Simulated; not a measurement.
# Te2Gd2Zn2Se6, PBE: a self-consistent calculation at fixed positions

Program: an electronic-structure code (development build), plane waves with its own PAW datasets. The cell is a slab in vacuum. It was generated, and needn't be a real material.

## Input

Lengths are in Å, energies in eV and positions fractional. Keys for the starting density, mixing and convergence are left out.

```yaml
crystal:
  lattice:
    - [11.029627, 0.0, 0.0]
    - [0.100148, 4.0901, 0.0]
    - [0.0, 0.0, 17.314178]
  atoms:
    - { symbol: Te, position: [0.767438, 0.256106, 0.398335] }
    - { symbol: Te, position: [0.271657, 0.747376, 0.360639] }
    - { symbol: Gd, position: [0.008078, 0.199097, 0.166639] }
    - { symbol: Gd, position: [0.497696, 0.22593, 0.154984] }
    - { symbol: Zn, position: [0.76704, 0.673334, 0.201632] }
    - { symbol: Zn, position: [0.240166, 0.657756, 0.119811] }
    - { symbol: Se, position: [0.954984, 0.695984, 0.28158] }
    - { symbol: Se, position: [0.435863, 0.726706, 0.062449] }
    - { symbol: Se, position: [0.065528, 0.705984, 0.044133] }
    - { symbol: Se, position: [0.570695, 0.712281, 0.278428] }
    - { symbol: Se, position: [0.758141, 0.222216, 0.104934] }
    - { symbol: Se, position: [0.260813, 0.154116, 0.195897] }
kpoints:
  mp_grid: { grid: [2, 5, 1], shift: [0.5, 0.0, 0.0] }
magnetization:
  spin_polarized: false
scf:
  occupations: { method: fermi_dirac }
  lower_state_search: "off"
hamiltonian:
  pseudopotentials: { kind: paw }
  xc: pbe
basis:
  ecutwfc: 420
```

## Result

- Free energy: -72068.9970 eV per cell, -6005.7497 eV per atom (its zero depends on the PAW datasets)
- Energy extrapolated to zero smearing: -72068.0335 eV per cell
- Valence electrons: 188
- k-points at the start of the run: 5
- Spin: not polarised

Electrons near each atom are the smooth valence density's integral over a sphere (radii in Å: Te 1.40, Gd 1.40, Zn 1.40, Se 1.40). The spheres may overlap, only waves up to 11 Å⁻¹ are summed, and the values aren't ionic charges.

| Atom | Electrons |
|---|---|
| Te 1 | 13.77 |
| Te 2 | 13.80 |
| Gd 3 | 15.78 |
| Gd 4 | 15.90 |
| Zn 5 | 11.19 |
| Zn 6 | 11.53 |
| Se 7 | 14.93 |
| Se 8 | 15.10 |
| Se 9 | 14.93 |
| Se 10 | 14.82 |
| Se 11 | 14.95 |
| Se 12 | 15.12 |

Long-wave Fourier components of the smooth valence density, as its integral over the cell times exp(-iG·r), in electrons:

| h k l | d, Å | Re | Im |
|---|---|---|---|
| 0 0 1 | 17.314 | 49.9 | -136 |
| 1 0 0 | 11.026 | 2.11 | -2.38 |
| 1 0 1 | 9.300 | 1.43 | -14.8 |
| 1 0 -1 | 9.300 | -1.12 | -13.9 |
| 0 0 2 | 8.657 | -33.8 | -50.5 |
| 1 0 2 | 6.809 | -11.1 | -3.95 |
| 1 0 -2 | 6.809 | 11.3 | -8.82 |
| 0 0 3 | 5.771 | -16.0 | -29.6 |
| 2 0 0 | 5.513 | -4.77 | 6.12 |
| 2 0 1 | 5.253 | 26.7 | 0.84 |
| 2 0 -1 | 5.253 | 16.6 | -8.08 |
| 1 0 3 | 5.113 | -3.48 | 2.54 |
| 1 0 -3 | 5.113 | 8.69 | -6.15 |
| 2 0 2 | 4.650 | -4.61 | -15.9 |

This state isn't known to be the ground state.
